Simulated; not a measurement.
# LuRu2Si2, PBE0: a self-consistent calculation at fixed positions

Program: an electronic-structure code (development build), plane waves with its own PAW datasets. The cell matches entry 1521571 of the Crystallography Open Database, at 0.974 times its volume per atom.

## Input

Lengths are in Å, energies in eV and positions fractional. Keys for the starting density, mixing and convergence are left out.

```yaml
crystal:
  lattice:
    - [0.0, 4.094749, 0.0]
    - [4.094749, 0.0, 0.0]
    - [2.047375, 2.047375, -4.664208]
  atoms:
    - { symbol: Lu, position: [0.0, 0.0, 0.0] }
    - { symbol: Ru, position: [0.75, 0.25, 0.5] }
    - { symbol: Ru, position: [0.25, 0.75, 0.5] }
    - { symbol: Si, position: [0.278, 0.278, 0.444] }
    - { symbol: Si, position: [0.722, 0.722, 0.556] }
kpoints:
  mp_grid: { grid: [3, 3, 3], shift: [0, 0, 0] }
magnetization:
  spin_polarized: false
scf:
  occupations: { method: fermi_dirac, width: 0.138 }
hamiltonian:
  pseudopotentials: { kind: paw }
  xc: pbe0
basis:
  ecutwfc: 420
```

## Result

The hybrid ran on the mesh above. Its free energy and density were then corrected to a 5×5×4 mesh, by adding the change that a PBE run showed between the two meshes.

- Free energy: -27758.6868 eV per cell, -5551.7374 eV per atom (its zero depends on the PAW datasets)
- Valence electrons: 65
- k-points at the start of the run: 6
- Spin: not polarised

Electrons near each atom are the smooth valence density's integral over a sphere (radii in Å: Lu 1.40, Ru 1.40, Si 1.40). The spheres may overlap, only waves up to 11 Å⁻¹ are summed, and the values aren't ionic charges.

| Atom | Electrons |
|---|---|
| Lu 1 | 22.92 |
| Ru 2 | 16.50 |
| Ru 3 | 16.50 |
| Si 4 | 5.79 |
| Si 5 | 5.79 |

Long-wave Fourier components of the smooth valence density, as its integral over the cell times exp(-iG·r), in electrons:

| h k l | d, Å | Re | Im |
|---|---|---|---|
| 0 0 1 | 4.664 | -9.44 | 0.00 |
| 0 1 0 | 3.749 | 18.6 | 0.00 |
| 1 0 0 | 3.749 | 18.6 | 0.00 |
| 0 1 1 | 3.749 | 18.6 | 0.00 |
| 1 0 1 | 3.749 | 18.6 | 0.00 |
| 1 -1 0 | 2.895 | -0.18 | 0.00 |
| 1 1 1 | 2.895 | -0.18 | 0.00 |
| 0 1 2 | 2.476 | 15.5 | 0.00 |
| 0 1 -1 | 2.476 | 15.5 | 0.00 |
| 1 0 2 | 2.476 | 15.5 | 0.00 |
| 1 0 -1 | 2.476 | 15.5 | 0.00 |
| 1 1 0 | 2.460 | 29.8 | 0.00 |
| 1 -1 1 | 2.460 | 29.8 | 0.00 |
| 1 -1 -1 | 2.460 | 29.8 | 0.00 |

This state isn't known to be the ground state.
